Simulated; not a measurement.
# Te4Br4Zn6, PBE: a self-consistent calculation at fixed positions

Program: an electronic-structure code (development build), plane waves with its own PAW datasets. The cell is a known structure type with other elements put in, then strained and with its atoms displaced. It was generated, and needn't be a real material.

## Input

Lengths are in Å, energies in eV and positions fractional. Keys for the starting density, mixing and convergence are left out.

```yaml
crystal:
  lattice:
    - [-4.413445, 4.388032, 4.422924]
    - [4.421042, -4.406542, 4.44903]
    - [4.431737, 4.424833, -4.441434]
  atoms:
    - { symbol: Te, position: [0.515333, 0.538934, 0.558085] }
    - { symbol: Te, position: [0.443251, 0.995106, 0.929453] }
    - { symbol: Te, position: [0.927026, 0.469748, 0.95992] }
    - { symbol: Te, position: [0.973498, 0.95245, 0.498956] }
    - { symbol: Br, position: [0.999266, 0.049699, 0.9967] }
    - { symbol: Br, position: [0.476388, 0.99729, 0.444805] }
    - { symbol: Br, position: [0.453765, 0.522586, 0.986931] }
    - { symbol: Br, position: [0.005013, 0.460271, 0.491872] }
    - { symbol: Zn, position: [0.255756, 0.559998, 0.315465] }
    - { symbol: Zn, position: [0.766037, 0.93853, 0.204677] }
    - { symbol: Zn, position: [0.305495, 0.271124, 0.542466] }
    - { symbol: Zn, position: [0.171782, 0.736388, 0.918898] }
    - { symbol: Zn, position: [0.569234, 0.299156, 0.26983] }
    - { symbol: Zn, position: [0.921684, 0.189733, 0.75326] }
kpoints:
  mp_grid: { grid: [3, 3, 3], shift: [0.5, 0.0, 0.0] }
magnetization:
  spin_polarized: false
scf:
  occupations: { method: fermi_dirac }
  lower_state_search: "off"
hamiltonian:
  pseudopotentials: { kind: paw }
  xc: pbe
basis:
  ecutwfc: 420
```

## Result

- Free energy: -58968.8857 eV per cell, -4212.0633 eV per atom (its zero depends on the PAW datasets)
- Energy extrapolated to zero smearing: -58968.8857 eV per cell
- Valence electrons: 164
- k-points at the start of the run: 14
- Spin: not polarised

Electrons near each atom are the smooth valence density's integral over a sphere (radii in Å: Te 1.40, Br 1.40, Zn 1.40). The spheres may overlap, only waves up to 11 Å⁻¹ are summed, and the values aren't ionic charges.

| Atom | Electrons |
|---|---|
| Te 1 | 14.57 |
| Te 2 | 14.28 |
| Te 3 | 14.42 |
| Te 4 | 14.38 |
| Br 5 | 6.12 |
| Br 6 | 6.07 |
| Br 7 | 6.08 |
| Br 8 | 6.09 |
| Zn 9 | 11.27 |
| Zn 10 | 11.29 |
| Zn 11 | 11.57 |
| Zn 12 | 11.39 |
| Zn 13 | 11.16 |
| Zn 14 | 11.71 |

Long-wave Fourier components of the smooth valence density, as its integral over the cell times exp(-iG·r), in electrons:

| h k l | d, Å | Re | Im |
|---|---|---|---|
| 0 1 0 | 6.272 | -1.67 | -9.27 |
| 0 1 -1 | 6.266 | 2.25 | 9.68 |
| 1 0 -1 | 6.261 | 2.15 | -8.17 |
| 0 0 1 | 6.259 | -3.81 | 0.56 |
| 1 0 0 | 6.239 | 1.43 | -7.80 |
| 1 -1 0 | 6.233 | -0.11 | 10.3 |
| 1 1 -1 | 4.436 | -42.9 | -14.4 |
| 1 -1 -1 | 4.426 | -43.6 | -0.65 |
| 1 -1 1 | 4.406 | -40.9 | -9.90 |
| 1 1 -2 | 3.622 | -11.4 | -11.5 |
| 0 2 -1 | 3.621 | -10.8 | 6.74 |
| 1 0 -2 | 3.618 | -9.98 | -23.0 |
| 0 1 1 | 3.617 | 9.15 | 12.1 |
| 1 1 0 | 3.616 | 15.0 | 15.8 |

This state isn't known to be the ground state.
